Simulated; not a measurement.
# YTi3, a composed functional: a self-consistent calculation at fixed positions

Program: an electronic-structure code (development build), plane waves with its own PAW datasets. The cell is a known structure type with other elements put in, then strained and with its atoms displaced. It was generated, and needn't be a real material.

## Input

Lengths are in Å, energies in eV and positions fractional. Keys for the starting density, mixing and convergence are left out.

```yaml
crystal:
  lattice:
    - [0.009851, 3.532184, 3.550545]
    - [3.65212, -0.078065, 3.638461]
    - [3.622369, 3.590349, -0.048314]
  atoms:
    - { symbol: "Y", position: [0.033826, 0.896099, 0.005064] }
    - { symbol: Ti, position: [0.481713, 0.441002, 0.504842] }
    - { symbol: Ti, position: [0.275655, 0.219311, 0.296498] }
    - { symbol: Ti, position: [0.798977, 0.751336, 0.726605] }
kpoints:
  mp_grid: { grid: [5, 4, 4], shift: [0.0, 0.0, 0.0] }
magnetization:
  spin_polarized: false
scf:
  occupations: { method: gaussian, width: 0.1394 }
  lower_state_search: "off"
hamiltonian:
  pseudopotentials: { kind: paw }
  xc: { exchange: r2scan, correlation: pbe }
basis:
  ecutwfc: 500
```

## Result

- Free energy: -11368.9065 eV per cell, -2842.2266 eV per atom (its zero depends on the PAW datasets)
- Energy extrapolated to zero smearing: -11368.8557 eV per cell
- Valence electrons: 47
- k-points at the start of the run: 42
- Spin: not polarised

Electrons near each atom are the smooth valence density's integral over a sphere (radii in Å: Y 1.40, Ti 1.40). The spheres may overlap, only waves up to 11 Å⁻¹ are summed, and the values aren't ionic charges.

| Atom | Electrons |
|---|---|
| Y 1 | 8.96 |
| Ti 2 | 10.59 |
| Ti 3 | 10.62 |
| Ti 4 | 10.62 |

Long-wave Fourier components of the smooth valence density, as its integral over the cell times exp(-iG·r), in electrons:

| h k l | d, Å | Re | Im |
|---|---|---|---|
| 0 1 0 | 4.252 | -0.90 | 1.30 |
| 0 0 1 | 4.206 | -5.82 | 0.34 |
| 1 1 1 | 4.131 | -0.72 | -1.34 |
| 1 0 0 | 4.116 | -0.68 | -2.87 |
| 0 1 1 | 3.632 | -3.48 | 6.22 |
| 1 1 0 | 3.617 | -3.08 | 8.98 |
| 1 0 1 | 3.598 | -1.19 | 4.15 |
| 0 1 -1 | 2.600 | 21.0 | 7.15 |
| 1 2 1 | 2.577 | 18.7 | 6.78 |
| 1 -1 0 | 2.563 | 20.6 | -8.81 |
| 1 1 2 | 2.550 | 21.0 | 0.68 |
| 1 0 -1 | 2.549 | 22.0 | -1.77 |
| 2 1 1 | 2.504 | 20.1 | -1.22 |
| 1 2 0 | 2.211 | -4.85 | -0.92 |

This state isn't known to be the ground state.
